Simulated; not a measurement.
# KF3CoO3ZrCa, PBE +U: a self-consistent calculation at fixed positions

Program: an electronic-structure code (development build), plane waves with its own PAW datasets. The cell is a stack of two films. It was generated, and needn't be a real material.

## Input

Lengths are in Å, energies in eV and positions fractional. Keys for the starting density, mixing and convergence are left out.

```yaml
crystal:
  lattice:
    - [4.085238, -0.043426, -0.018566]
    - [-0.043426, 4.099281, -0.007443]
    - [-0.04204, -0.016854, 8.914705]
  atoms:
    - { symbol: K, position: [0.582287, 0.138781, 0.128967] }
    - { symbol: F, position: [0.594186, 0.643077, 0.341529] }
    - { symbol: F, position: [0.077854, 0.194154, 0.333737] }
    - { symbol: F, position: [0.131959, 0.674522, 0.094412] }
    - { symbol: Co, position: [0.050541, 0.704519, 0.336932] }
    - { symbol: O, position: [0.251569, 0.03254, 0.846773] }
    - { symbol: O, position: [0.272711, 0.555857, 0.624544] }
    - { symbol: O, position: [0.705016, 0.530291, 0.836552] }
    - { symbol: Zr, position: [0.238659, 0.528538, 0.834028] }
    - { symbol: Ca, position: [0.689366, 0.072404, 0.594827] }
kpoints:
  mp_grid: { grid: [5, 5, 2], shift: [0.5, 0.5, 0.0] }
magnetization:
  spin_polarized: true
scf:
  occupations: { method: fermi_dirac }
hamiltonian:
  pseudopotentials: { kind: paw }
  xc: pbe
  hubbard: { projectors: atomic, sites: [{ species: Co, l: d, u_eff: 3.79 }] }
basis:
  ecutwfc: 420
```

## Result

- Free energy: -16799.0915 eV per cell, -1679.9091 eV per atom (its zero depends on the PAW datasets)
- Energy extrapolated to zero smearing: -16799.0663 eV per cell
- Valence electrons: 87
- k-points at the start of the run: 26
- Spin: collinear
- Total spin moment of the cell: about 2.9 μB

Electrons near each atom are the smooth valence density's integral over a sphere (radii in Å: K 1.40, F 0.96, Co 1.39, O 0.95, Zr 1.40, Ca 1.40). The spheres may overlap, only waves up to 11 Å⁻¹ are summed, and the values aren't ionic charges. The spin moments are the program's own, from other spheres that don't overlap.

| Atom | Electrons | Spin moment, μB |
|---|---|---|
| K 1 | 7.86 | 0.00 |
| F 2 | 6.73 | 0.05 |
| F 3 | 6.72 | 0.04 |
| F 4 | 6.69 | 0.04 |
| Co 5 | 16.31 | 2.42 |
| O 6 | 5.72 | 0.00 |
| O 7 | 5.69 | 0.03 |
| O 8 | 5.75 | 0.01 |
| Zr 9 | 10.88 | 0.00 |
| Ca 10 | 8.24 | 0.00 |

Eigenvalues of the Hubbard occupation matrices (spin up; spin down):

- Co 5 3d: 0.99 1.00 1.00 1.00 1.00; 0.12 0.14 0.16 1.00 1.00

Long-wave Fourier components of the smooth valence density, as its integral over the cell times exp(-iG·r), in electrons:

| h k l | d, Å | Re | Im |
|---|---|---|---|
| 0 0 1 | 8.914 | -3.90 | -6.73 |
| 0 0 2 | 4.457 | -16.2 | 16.5 |
| 0 1 0 | 4.099 | -10.9 | 13.3 |
| 1 0 0 | 4.084 | 8.02 | -12.1 |
| 0 1 -1 | 3.729 | -10.5 | -0.46 |
| 1 0 -1 | 3.726 | -7.62 | 7.46 |
| 0 1 1 | 3.718 | 7.87 | -6.55 |
| 1 0 1 | 3.700 | -2.02 | -17.8 |
| 1 0 -2 | 3.025 | -12.1 | -8.78 |
| 0 1 -2 | 3.023 | 17.1 | 6.60 |
| 0 1 2 | 3.011 | -4.65 | -14.8 |
| 1 0 2 | 2.997 | 2.65 | 17.7 |
| 0 0 3 | 2.971 | 7.74 | -0.23 |
| 1 -1 0 | 2.924 | -11.1 | -2.85 |

This state isn't known to be the ground state.
